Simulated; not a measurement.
# Cr2Mn2F10, a composed functional: a self-consistent calculation at fixed positions

Program: an electronic-structure code (development build), plane waves with its own PAW datasets. The cell is a slab in vacuum. It was generated, and needn't be a real material.

## Input

Lengths are in Å, energies in eV and positions fractional. Keys for the starting density, mixing and convergence are left out.

```yaml
crystal:
  lattice:
    - [5.426026, 0.0, 0.0]
    - [0.78812, -7.376601, 0.0]
    - [0.0, 0.0, 20.74667846]
  atoms:
    - { symbol: Cr, position: [0.167415, 0.866922, 0.48262369] }
    - { symbol: Cr, position: [0.352811, 0.227784, 0.59029586] }
    - { symbol: Mn, position: [0.759058, 0.532542, 0.54463869] }
    - { symbol: Mn, position: [0.557577, 0.178082, 0.4338126] }
    - { symbol: F, position: [0.020092, 0.691081, 0.44510314] }
    - { symbol: F, position: [0.284517, 0.076585, 0.52305429] }
    - { symbol: F, position: [0.022005, 0.788706, 0.56513323] }
    - { symbol: F, position: [0.753346, 0.424511, 0.42918416] }
    - { symbol: F, position: [0.326489, 0.926461, 0.41556718] }
    - { symbol: F, position: [0.577871, 0.306791, 0.53409368] }
    - { symbol: F, position: [0.478056, 0.706535, 0.51107309] }
    - { symbol: F, position: [0.082186, 0.371149, 0.56223971] }
    - { symbol: F, position: [0.852377, 0.019754, 0.46749518] }
    - { symbol: F, position: [0.248586, 0.328569, 0.40970414] }
kpoints:
  mp_grid: { grid: [4, 3, 1], shift: [0.0, 0.0, 0.0] }
magnetization:
  spin_polarized: false
scf:
  occupations: { method: fermi_dirac }
  lower_state_search: "off"
hamiltonian:
  pseudopotentials: { kind: paw }
  xc: { exchange: { b88: 0.86, rpbe: 0.14 }, correlation: lyp }
efield:
  axis: 3
  dipole_correction: true
basis:
  ecutwfc: 420
```

## Result

- Free energy: -22682.2669 eV per cell, -1620.1619 eV per atom (its zero depends on the PAW datasets)
- Energy extrapolated to zero smearing: -22681.6638 eV per cell
- Valence electrons: 128
- k-points at the start of the run: 7
- Spin: not polarised

Electrons near each atom are the smooth valence density's integral over a sphere (radii in Å: Cr 1.40, Mn 1.40, F 0.96). The spheres may overlap, only waves up to 11 Å⁻¹ are summed, and the values aren't ionic charges.

| Atom | Electrons |
|---|---|
| Cr 1 | 14.61 |
| Cr 2 | 13.92 |
| Mn 3 | 13.99 |
| Mn 4 | 13.97 |
| F 5 | 6.65 |
| F 6 | 6.76 |
| F 7 | 6.65 |
| F 8 | 6.54 |
| F 9 | 6.71 |
| F 10 | 6.73 |
| F 11 | 6.66 |
| F 12 | 6.72 |
| F 13 | 6.69 |
| F 14 | 6.56 |

Long-wave Fourier components of the smooth valence density, as its integral over the cell times exp(-iG·r), in electrons:

| h k l | d, Å | Re | Im |
|---|---|---|---|
| 0 0 1 | 20.747 | -118 | -1.78 |
| 0 0 2 | 10.373 | 91.9 | 3.02 |
| 0 1 0 | 7.377 | 2.36 | -14.4 |
| 0 1 1 | 6.950 | -1.08 | 4.98 |
| 0 1 -1 | 6.950 | -4.01 | 17.1 |
| 0 0 3 | 6.916 | -56.1 | -3.15 |
| 0 1 2 | 6.012 | 0.81 | 9.33 |
| 0 1 -2 | 6.012 | 5.45 | -13.8 |
| 1 0 0 | 5.395 | -6.31 | -12.1 |
| 1 0 1 | 5.222 | 6.35 | 11.7 |
| 1 0 -1 | 5.222 | 3.82 | 8.00 |
| 0 0 4 | 5.187 | 19.6 | 1.79 |
| 0 1 3 | 5.045 | -1.74 | -24.9 |
| 0 1 -3 | 5.045 | -6.55 | 7.10 |

This state isn't known to be the ground state.
